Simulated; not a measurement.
# BaB2O5Cu, PBE: a self-consistent calculation at fixed positions

Program: an electronic-structure code (development build), plane waves with its own PAW datasets. The cell is disordered. It was generated, and needn't be a real material.

## Input

Lengths are in Å, energies in eV and positions fractional. Keys for the starting density, mixing and convergence are left out.

```yaml
crystal:
  lattice:
    - [4.9692, -0.048324, -0.301743]
    - [-0.286097, 5.419632, -0.036516]
    - [-0.218436, -0.262692, 4.516857]
  atoms:
    - { symbol: Ba, position: [0.549892, 0.621542, 0.663138] }
    - { symbol: B, position: [0.551841, 0.230073, 0.168092] }
    - { symbol: B, position: [0.957172, 0.275004, 0.113976] }
    - { symbol: O, position: [0.122999, 0.163129, 0.483532] }
    - { symbol: O, position: [0.762857, 0.94062, 0.219735] }
    - { symbol: O, position: [0.776348, 0.112428, 0.585185] }
    - { symbol: O, position: [0.242556, 0.232557, 0.87036] }
    - { symbol: O, position: [0.860574, 0.602368, 0.206372] }
    - { symbol: Cu, position: [0.193232, 0.873117, 0.130791] }
kpoints:
  mp_grid: { grid: [4, 4, 4], shift: [0.5, 0.0, 0.0] }
magnetization:
  spin_polarized: false
scf:
  occupations: { method: fermi_dirac }
  lower_state_search: "off"
hamiltonian:
  pseudopotentials: { kind: paw }
  xc: pbe
basis:
  ecutwfc: 420
```

## Result

- Free energy: -15708.5980 eV per cell, -1745.3998 eV per atom (its zero depends on the PAW datasets)
- Energy extrapolated to zero smearing: -15708.5177 eV per cell
- Valence electrons: 65
- k-points at the start of the run: 32
- Spin: not polarised

Electrons near each atom are the smooth valence density's integral over a sphere (radii in Å: Ba 1.40, B 1.15, O 0.95, Cu 1.40). The spheres may overlap, only waves up to 11 Å⁻¹ are summed, and the values aren't ionic charges.

| Atom | Electrons |
|---|---|
| Ba 1 | 7.37 |
| B 2 | 2.26 |
| B 3 | 2.30 |
| O 4 | 5.40 |
| O 5 | 5.43 |
| O 6 | 5.34 |
| O 7 | 5.44 |
| O 8 | 5.48 |
| Cu 9 | 18.24 |

Long-wave Fourier components of the smooth valence density, as the integral over the cell of the density times exp(-iG·r), in electrons:

| h k l | d, Å | Re | Im |
|---|---|---|---|
| 0 1 0 | 5.404 | 15.3 | 4.25 |
| 1 0 0 | 4.938 | 8.64 | -6.93 |
| 0 0 1 | 4.492 | 7.00 | -14.5 |
| 1 -1 0 | 3.777 | 5.25 | -7.77 |
| 0 1 -1 | 3.579 | -8.80 | 18.0 |
| 1 0 -1 | 3.526 | 5.47 | -1.67 |
| 1 1 0 | 3.526 | 8.48 | -9.02 |
| 0 1 1 | 3.343 | 15.7 | -0.26 |
| 1 0 1 | 3.151 | 0.64 | -21.1 |
| 1 1 -1 | 2.960 | 2.22 | 3.67 |
| 1 -1 -1 | 2.946 | 7.79 | -21.9 |
| 1 -1 1 | 2.839 | -17.9 | -6.41 |
| 0 2 0 | 2.702 | -2.99 | 1.74 |
| 1 1 1 | 2.619 | 2.03 | -5.79 |

This state isn't known to be the ground state.
